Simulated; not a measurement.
# In3La, PBE0: a self-consistent calculation at fixed positions

Program: an electronic-structure code (development build), plane waves with its own PAW datasets. The cell is a known structure type with other elements put in, then strained and with its atoms displaced. It was generated, and needn't be a real material.

## Input

Lengths are in Å, energies in eV and positions fractional. Keys for the starting density, mixing and convergence are left out.

```yaml
crystal:
  lattice:
    - [4.593762, 0.093616, 0.040485]
    - [0.093616, 4.737804, -0.113436]
    - [0.040485, -0.113436, 4.698104]
  atoms:
    - { symbol: In, position: [0.013341, 0.501686, 0.472449] }
    - { symbol: In, position: [0.540946, 0.997204, 0.507212] }
    - { symbol: In, position: [0.510663, 0.462618, 0.970383] }
    - { symbol: La, position: [0.020393, 0.004716, 0.017806] }
kpoints:
  mp_grid: { grid: [2, 2, 2], shift: [0, 0, 0] }
magnetization:
  spin_polarized: false
scf:
  occupations: { method: fermi_dirac }
hamiltonian:
  pseudopotentials: { kind: paw }
  xc: pbe0
basis:
  ecutwfc: 420
```

## Result

The hybrid ran on the mesh above. Its free energy and density were then corrected to a 4×4×4 mesh, by adding the change that a PBE run showed between the two meshes.

- Free energy: -23058.5021 eV per cell, -5764.6255 eV per atom (its zero depends on the PAW datasets)
- Valence electrons: 50
- k-points at the start of the run: 8
- Spin: not polarised

Electrons near each atom are the smooth valence density's integral over a sphere (radii in Å: In 1.40, La 1.40). The spheres may overlap, only waves up to 11 Å⁻¹ are summed, and the values aren't ionic charges.

| Atom | Electrons |
|---|---|
| In 1 | 11.48 |
| In 2 | 11.50 |
| In 3 | 11.48 |
| La 4 | 8.28 |

Long-wave Fourier components of the smooth valence density, as its integral over the cell times exp(-iG·r), in electrons:

| h k l | d, Å | Re | Im |
|---|---|---|---|
| 0 1 0 | 4.731 | -2.85 | -2.29 |
| 0 0 1 | 4.693 | -3.20 | -0.21 |
| 1 0 0 | 4.590 | -2.91 | 1.51 |
| 0 1 -1 | 3.416 | -3.73 | -2.08 |
| 1 1 0 | 3.364 | -3.51 | 3.40 |
| 1 0 1 | 3.313 | -4.04 | -5.24 |
| 0 1 1 | 3.254 | -3.08 | -2.42 |
| 1 0 -1 | 3.251 | -3.31 | 2.31 |
| 1 -1 0 | 3.229 | -3.74 | -0.03 |
| 1 1 -1 | 2.761 | 23.9 | -3.48 |
| 1 -1 1 | 2.720 | 23.3 | -2.95 |
| 1 1 1 | 2.708 | 22.9 | 0.15 |
| 1 -1 -1 | 2.604 | 21.5 | -6.15 |
| 0 2 0 | 2.365 | 19.4 | 2.61 |

This state isn't known to be the ground state.
